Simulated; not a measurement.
# Sb2Br6, a composed functional: a self-consistent calculation at fixed positions

Program: an electronic-structure code (development build), plane waves with its own PAW datasets. The cell is a known structure type with other elements put in, at an estimated volume. It was generated, and needn't be a real material.

## Input

Lengths are in Å, energies in eV and positions fractional. Keys for the starting density, mixing and convergence are left out.

```yaml
crystal:
  lattice:
    - [3.452357, 5.979657, 0.0]
    - [-3.452357, 5.979657, 0.0]
    - [0.0, -3.986438, 6.430864]
  atoms:
    - { symbol: Sb, position: [0.182, 0.182, 0.546] }
    - { symbol: Sb, position: [0.818, 0.818, 0.454] }
    - { symbol: Br, position: [0.422, 0.0785, 0.2415] }
    - { symbol: Br, position: [0.741, 0.422, 0.2415] }
    - { symbol: Br, position: [0.0785, 0.741, 0.2415] }
    - { symbol: Br, position: [0.578, 0.9215, 0.7585] }
    - { symbol: Br, position: [0.259, 0.578, 0.7585] }
    - { symbol: Br, position: [0.9215, 0.259, 0.7585] }
kpoints:
  mp_grid: { grid: [3, 3, 3], shift: [0.0, 0.0, 0.0] }
magnetization:
  spin_polarized: false
scf:
  occupations: { method: fermi_dirac }
  lower_state_search: "off"
hamiltonian:
  pseudopotentials: { kind: paw }
  xc: { exchange: { pbe: 0.39, rpbe: 0.61 }, correlation: vwn5 }
basis:
  ecutwfc: 420
```

## Result

- Free energy: -30064.6177 eV per cell, -3758.0772 eV per atom (its zero depends on the PAW datasets)
- Energy extrapolated to zero smearing: -30064.6177 eV per cell
- Valence electrons: 72
- k-points at the start of the run: 6
- Spin: not polarised

Electrons near each atom are the smooth valence density's integral over a sphere (radii in Å: Sb 1.40, Br 1.40). The spheres may overlap, only waves up to 11 Å⁻¹ are summed, and the values aren't ionic charges.

| Atom | Electrons |
|---|---|
| Sb 1 | 12.86 |
| Sb 2 | 12.86 |
| Br 3 | 6.09 |
| Br 4 | 6.09 |
| Br 5 | 6.09 |
| Br 6 | 6.09 |
| Br 7 | 6.09 |
| Br 8 | 6.09 |

Long-wave Fourier components of the smooth valence density, as the integral over the cell of the density times exp(-iG·r), in electrons:

| h k l | d, Å | Re | Im |
|---|---|---|---|
| 0 0 1 | 6.431 | -22.8 | 0.00 |
| 0 1 0 | 5.712 | 9.58 | 0.00 |
| 1 0 0 | 5.712 | 9.58 | 0.00 |
| 1 1 -1 | 5.712 | 9.58 | 0.00 |
| 0 1 -1 | 5.082 | -16.1 | 0.00 |
| 1 0 -1 | 5.082 | -16.1 | 0.00 |
| 1 1 0 | 5.082 | -16.1 | 0.00 |
| 1 1 -2 | 3.754 | -2.37 | 0.00 |
| 0 1 1 | 3.754 | -2.37 | 0.00 |
| 1 0 1 | 3.754 | -2.37 | 0.00 |
| 1 2 -1 | 3.452 | 8.71 | 0.00 |
| 2 1 -1 | 3.452 | 8.71 | 0.00 |
| 1 -1 0 | 3.452 | 8.71 | 0.00 |
| 0 1 -2 | 3.242 | 15.9 | 0.00 |

This state isn't known to be the ground state.
